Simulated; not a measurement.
# CePb3, PBE: a self-consistent calculation at fixed positions

Program: an electronic-structure code (development build), plane waves with its own PAW datasets. The cell is a known structure type with other elements put in, then strained and with its atoms displaced. It was generated, and needn't be a real material.

## Input

Lengths are in Å, energies in eV and positions fractional. Keys for the starting density, mixing and convergence are left out.

```yaml
crystal:
  lattice:
    - [4.926903, 0.111829, -0.024598]
    - [0.111829, 4.821599, -0.031864]
    - [-0.024598, -0.031864, 4.809574]
  atoms:
    - { symbol: Ce, position: [0.008444, 0.988787, 0.997842] }
    - { symbol: Pb, position: [0.061778, 0.521671, 0.514638] }
    - { symbol: Pb, position: [0.480132, 0.988148, 0.486018] }
    - { symbol: Pb, position: [0.516952, 0.473117, 0.000386] }
kpoints:
  mp_grid: { grid: [4, 4, 4], shift: [0.5, 0.0, 0.0] }
magnetization:
  spin_polarized: false
scf:
  occupations: { method: fermi_dirac }
  lower_state_search: "off"
hamiltonian:
  pseudopotentials: { kind: paw }
  xc: pbe
basis:
  ecutwfc: 420
```

## Result

- Free energy: -42296.0215 eV per cell, -10574.0054 eV per atom (its zero depends on the PAW datasets)
- Energy extrapolated to zero smearing: -42295.9061 eV per cell
- Valence electrons: 54
- k-points at the start of the run: 32
- Spin: not polarised

Electrons near each atom are the smooth valence density's integral over a sphere (radii in Å: Ce 1.40, Pb 1.40). The spheres may overlap, only waves up to 11 Å⁻¹ are summed, and the values aren't ionic charges.

| Atom | Electrons |
|---|---|
| Ce 1 | 9.34 |
| Pb 2 | 12.11 |
| Pb 3 | 12.10 |
| Pb 4 | 12.08 |

Long-wave Fourier components of the smooth valence density, as its integral over the cell times exp(-iG·r), in electrons:

| h k l | d, Å | Re | Im |
|---|---|---|---|
| 1 0 0 | 4.923 | -3.37 | -4.71 |
| 0 1 0 | 4.817 | -2.50 | 1.02 |
| 0 0 1 | 4.809 | -2.62 | 0.13 |
| 1 1 0 | 3.525 | -1.64 | 3.27 |
| 1 0 -1 | 3.457 | -2.57 | 3.31 |
| 0 1 -1 | 3.426 | -2.86 | -1.39 |
| 1 0 1 | 3.424 | -2.18 | 6.40 |
| 0 1 1 | 3.382 | -3.01 | -4.18 |
| 1 -1 0 | 3.367 | -3.12 | -1.30 |
| 1 1 -1 | 2.865 | 24.8 | -1.72 |
| 1 1 1 | 2.821 | 23.4 | -1.51 |
| 1 -1 1 | 2.761 | 23.6 | -3.66 |
| 1 -1 -1 | 2.755 | 23.8 | -3.70 |
| 2 0 0 | 2.461 | 18.6 | -4.30 |

This state isn't known to be the ground state.
